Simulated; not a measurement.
# Sr2F12B4Sn2O, r2SCAN: a self-consistent calculation at fixed positions

Program: an electronic-structure code (development build), plane waves with its own PAW datasets. The cell is a crystal's, with a point defect. It was generated, and needn't be a real material.

## Input

Lengths are in Å, energies in eV and positions fractional. Keys for the starting density, mixing and convergence are left out.

```yaml
crystal:
  lattice:
    - [7.999787, 4.622283, -0.007524]
    - [-2.639407, 4.57519, -0.013801]
    - [-2.649451, 1.501234, 6.014659]
  atoms:
    - { symbol: Sr, position: [0.985623, 0.001673, 0.981466] }
    - { symbol: Sr, position: [0.495036, 0.506362, 0.988018] }
    - { symbol: F, position: [0.240569, 0.44139, 0.735382] }
    - { symbol: F, position: [0.72387, 0.932081, 0.716959] }
    - { symbol: F, position: [0.164408, 0.894958, 0.723696] }
    - { symbol: F, position: [0.668975, 0.391553, 0.73421] }
    - { symbol: F, position: [0.485203, 0.098193, 0.70912] }
    - { symbol: F, position: [0.964012, 0.603983, 0.725264] }
    - { symbol: F, position: [0.261892, 0.02626, 0.276919] }
    - { symbol: F, position: [0.776339, 0.589626, 0.246388] }
    - { symbol: F, position: [0.338599, 0.609361, 0.257544] }
    - { symbol: F, position: [0.826338, 0.098841, 0.270488] }
    - { symbol: F, position: [0.009356, 0.42924, 0.243105] }
    - { symbol: F, position: [0.525681, 0.919444, 0.275178] }
    - { symbol: B, position: [0.120044, 0.611881, 0.769002] }
    - { symbol: B, position: [0.648509, 0.079292, 0.79453] }
    - { symbol: B, position: [0.350872, 0.892261, 0.20594] }
    - { symbol: B, position: [0.881113, 0.381609, 0.199597] }
    - { symbol: Sn, position: [0.24313, 0.24021, 0.513556] }
    - { symbol: Sn, position: [0.743794, 0.750889, 0.485631] }
    - { symbol: O, position: [0.999545, 0.498034, 0.527491] }
kpoints:
  mp_grid: { grid: [2, 4, 3], shift: [0.5, 0.5, 0.5] }
magnetization:
  spin_polarized: false
scf:
  occupations: { method: fermi_dirac, width: 0.1045 }
  lower_state_search: "off"
hamiltonian:
  pseudopotentials: { kind: paw }
  xc: r2scan
basis:
  ecutwfc: 500
```

## Result

- Free energy: -30091.7707 eV per cell, -1432.9415 eV per atom (its zero depends on the PAW datasets)
- Energy extrapolated to zero smearing: -30091.6653 eV per cell
- Valence electrons: 150
- k-points at the start of the run: 12
- Spin: not polarised

Electrons near each atom are the smooth valence density's integral over a sphere (radii in Å: Sr 1.40, F 0.96, B 1.15, Sn 1.40, O 0.95). The spheres may overlap, only waves up to 11 Å⁻¹ are summed, and the values aren't ionic charges.

| Atom | Electrons |
|---|---|
| Sr 1 | 7.93 |
| Sr 2 | 7.90 |
| F 3 | 6.82 |
| F 4 | 6.92 |
| F 5 | 6.85 |
| F 6 | 6.80 |
| F 7 | 6.83 |
| F 8 | 6.92 |
| F 9 | 6.89 |
| F 10 | 6.78 |
| F 11 | 6.86 |
| F 12 | 6.82 |
| F 13 | 7.00 |
| F 14 | 6.80 |
| B 15 | 4.22 |
| B 16 | 4.53 |
| B 17 | 4.66 |
| B 18 | 5.21 |
| Sn 19 | 12.25 |
| Sn 20 | 12.37 |
| O 21 | 5.62 |

Long-wave Fourier components of the smooth valence density, as its integral over the cell times exp(-iG·r), in electrons:

| h k l | d, Å | Re | Im |
|---|---|---|---|
| 1 0 0 | 8.947 | 6.24 | 2.35 |
| 0 0 1 | 6.020 | -20.0 | 2.18 |
| 1 0 -1 | 5.696 | -5.57 | 0.25 |
| 0 1 0 | 4.846 | -3.37 | 3.78 |
| 0 1 1 | 4.828 | 5.19 | -1.78 |
| 1 0 1 | 4.502 | -2.41 | 1.38 |
| 2 0 0 | 4.474 | -16.8 | 1.18 |
| 1 1 0 | 4.451 | -25.8 | 0.52 |
| 1 -1 -1 | 4.439 | -17.5 | -0.51 |
| 2 0 -1 | 4.115 | 0.66 | 2.07 |
| 1 -1 0 | 4.094 | 4.22 | -0.17 |
| 1 1 1 | 4.081 | 10.3 | 0.56 |
| 2 1 0 | 3.464 | -8.16 | -5.39 |
| 2 -1 -1 | 3.459 | 2.10 | -1.15 |

This state isn't known to be the ground state.
